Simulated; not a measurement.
# Pb2Pd4Pr4, PBE: a self-consistent calculation at fixed positions

Program: an electronic-structure code (development build), plane waves with its own PAW datasets. The cell is strained, with displaced atoms. It was generated, and needn't be a real material.

## Input

Lengths are in Å, energies in eV and positions fractional. Keys for the starting density, mixing and convergence are left out.

```yaml
crystal:
  lattice:
    - [7.758129, -0.133746, -0.05737]
    - [-0.133746, 7.535093, 0.078204]
    - [-0.027938, 0.038084, 3.845351]
  atoms:
    - { symbol: Pb, position: [0.003603, 0.997005, 0.00276] }
    - { symbol: Pb, position: [0.489655, 0.506696, 0.999264] }
    - { symbol: Pd, position: [0.381808, 0.88321, 0.985953] }
    - { symbol: Pd, position: [0.125294, 0.379136, 0.98805] }
    - { symbol: Pd, position: [0.622978, 0.117485, 0.988659] }
    - { symbol: Pd, position: [0.877022, 0.623777, 0.981144] }
    - { symbol: Pr, position: [0.171254, 0.679315, 0.496489] }
    - { symbol: Pr, position: [0.329091, 0.172234, 0.508541] }
    - { symbol: Pr, position: [0.823297, 0.327049, 0.503579] }
    - { symbol: Pr, position: [0.671641, 0.822082, 0.501924] }
kpoints:
  mp_grid: { grid: [3, 3, 5], shift: [0.0, 0.5, 0.0] }
magnetization:
  spin_polarized: false
scf:
  occupations: { method: fermi_dirac }
  lower_state_search: "off"
hamiltonian:
  pseudopotentials: { kind: paw }
  xc: pbe
basis:
  ecutwfc: 420
```

## Result

- Free energy: -79447.6905 eV per cell, -7944.7691 eV per atom (its zero depends on the PAW datasets)
- Energy extrapolated to zero smearing: -79446.8718 eV per cell
- Valence electrons: 152
- k-points at the start of the run: 23
- Spin: not polarised

Electrons near each atom are the smooth valence density's integral over a sphere (radii in Å: Pb 1.40, Pd 1.40, Pr 1.40). The spheres may overlap, only waves up to 11 Å⁻¹ are summed, and the values aren't ionic charges.

| Atom | Electrons |
|---|---|
| Pb 1 | 12.15 |
| Pb 2 | 12.15 |
| Pd 3 | 17.49 |
| Pd 4 | 17.41 |
| Pd 5 | 17.46 |
| Pd 6 | 17.43 |
| Pr 7 | 10.51 |
| Pr 8 | 10.51 |
| Pr 9 | 10.50 |
| Pr 10 | 10.51 |

Long-wave Fourier components of the smooth valence density, as its integral over the cell times exp(-iG·r), in electrons:

| h k l | d, Å | Re | Im |
|---|---|---|---|
| 1 0 0 | 7.754 | -0.83 | -0.71 |
| 0 1 0 | 7.531 | 0.88 | 1.31 |
| 1 -1 0 | 5.498 | -17.9 | 0.19 |
| 1 1 0 | 5.311 | -19.0 | 0.44 |
| 2 0 0 | 3.877 | 3.50 | 0.47 |
| 0 0 1 | 3.845 | 43.3 | 5.24 |
| 0 2 0 | 3.765 | 4.51 | -0.41 |
| 2 -1 0 | 3.497 | 16.5 | -2.70 |
| 1 0 -1 | 3.464 | 0.07 | -0.62 |
| 0 1 1 | 3.452 | 0.49 | 0.09 |
| 1 -2 0 | 3.434 | -17.8 | -1.95 |
| 1 0 1 | 3.425 | -0.48 | -0.86 |
| 2 1 0 | 3.399 | -14.4 | 0.25 |
| 0 1 -1 | 3.397 | 0.56 | 0.60 |

This state isn't known to be the ground state.
